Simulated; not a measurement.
# Mg2H4, r2SCAN: a self-consistent calculation at fixed positions

Program: an electronic-structure code (development build), plane waves with its own PAW datasets. The cell matches entry 2310000 of the Crystallography Open Database, at 0.996 times its volume per atom.

## Input

Lengths are in Å, energies in eV and positions fractional. Keys for the starting density, mixing and convergence are left out.

```yaml
crystal:
  lattice:
    - [4.555862, 0.0, 0.0]
    - [0.0, 4.555862, 0.0]
    - [0.0, 0.0, 3.016568]
  atoms:
    - { symbol: Mg, position: [0.0, 0.0, 0.0] }
    - { symbol: Mg, position: [0.5, 0.5, 0.5] }
    - { symbol: H, position: [0.3051, 0.3051, 0.0] }
    - { symbol: H, position: [0.1949, 0.8051, 0.5] }
    - { symbol: H, position: [0.6949, 0.6949, 0.0] }
    - { symbol: H, position: [0.8051, 0.1949, 0.5] }
kpoints:
  mp_grid: { grid: [4, 4, 6], shift: [0.0, 0.0, 0.5] }
magnetization:
  spin_polarized: false
scf:
  occupations: { method: cold, width: 0.2374 }
  lower_state_search: "off"
hamiltonian:
  pseudopotentials: { kind: paw }
  xc: r2scan
basis:
  ecutwfc: 500
```

## Result

- Free energy: -3918.1728 eV per cell, -653.0288 eV per atom (its zero depends on the PAW datasets)
- Energy extrapolated to zero smearing: -3918.1728 eV per cell
- Valence electrons: 24
- k-points at the start of the run: 18
- Spin: not polarised

Electrons near each atom are the smooth valence density's integral over a sphere (radii in Å: Mg 1.40, H 0.66). The spheres may overlap, only waves up to 11 Å⁻¹ are summed, and the values aren't ionic charges.

| Atom | Electrons |
|---|---|
| Mg 1 | 9.02 |
| Mg 2 | 9.02 |
| H 3 | 0.71 |
| H 4 | 0.71 |
| H 5 | 0.71 |
| H 6 | 0.71 |

Long-wave Fourier components of the smooth valence density, as its integral over the cell times exp(-iG·r), in electrons:

| h k l | d, Å | Re | Im |
|---|---|---|---|
| 1 1 0 | 3.221 | 14.9 | 0.00 |
| 1 -1 0 | 3.221 | 14.9 | 0.00 |
| 0 1 1 | 2.515 | 12.1 | 0.00 |
| 0 1 -1 | 2.515 | 12.1 | 0.00 |
| 1 0 1 | 2.515 | 12.1 | 0.00 |
| 1 0 -1 | 2.515 | 12.1 | 0.00 |
| 0 2 0 | 2.278 | 10.6 | 0.00 |
| 2 0 0 | 2.278 | 10.6 | 0.00 |
| 1 1 1 | 2.202 | -2.14 | 0.00 |
| 1 1 -1 | 2.202 | -2.14 | 0.00 |
| 1 -1 1 | 2.202 | 2.14 | 0.00 |
| 1 -1 -1 | 2.202 | 2.14 | 0.00 |
| 1 2 0 | 2.037 | 1.29 | 0.00 |
| 1 -2 0 | 2.037 | -1.29 | 0.00 |

This state isn't known to be the ground state.
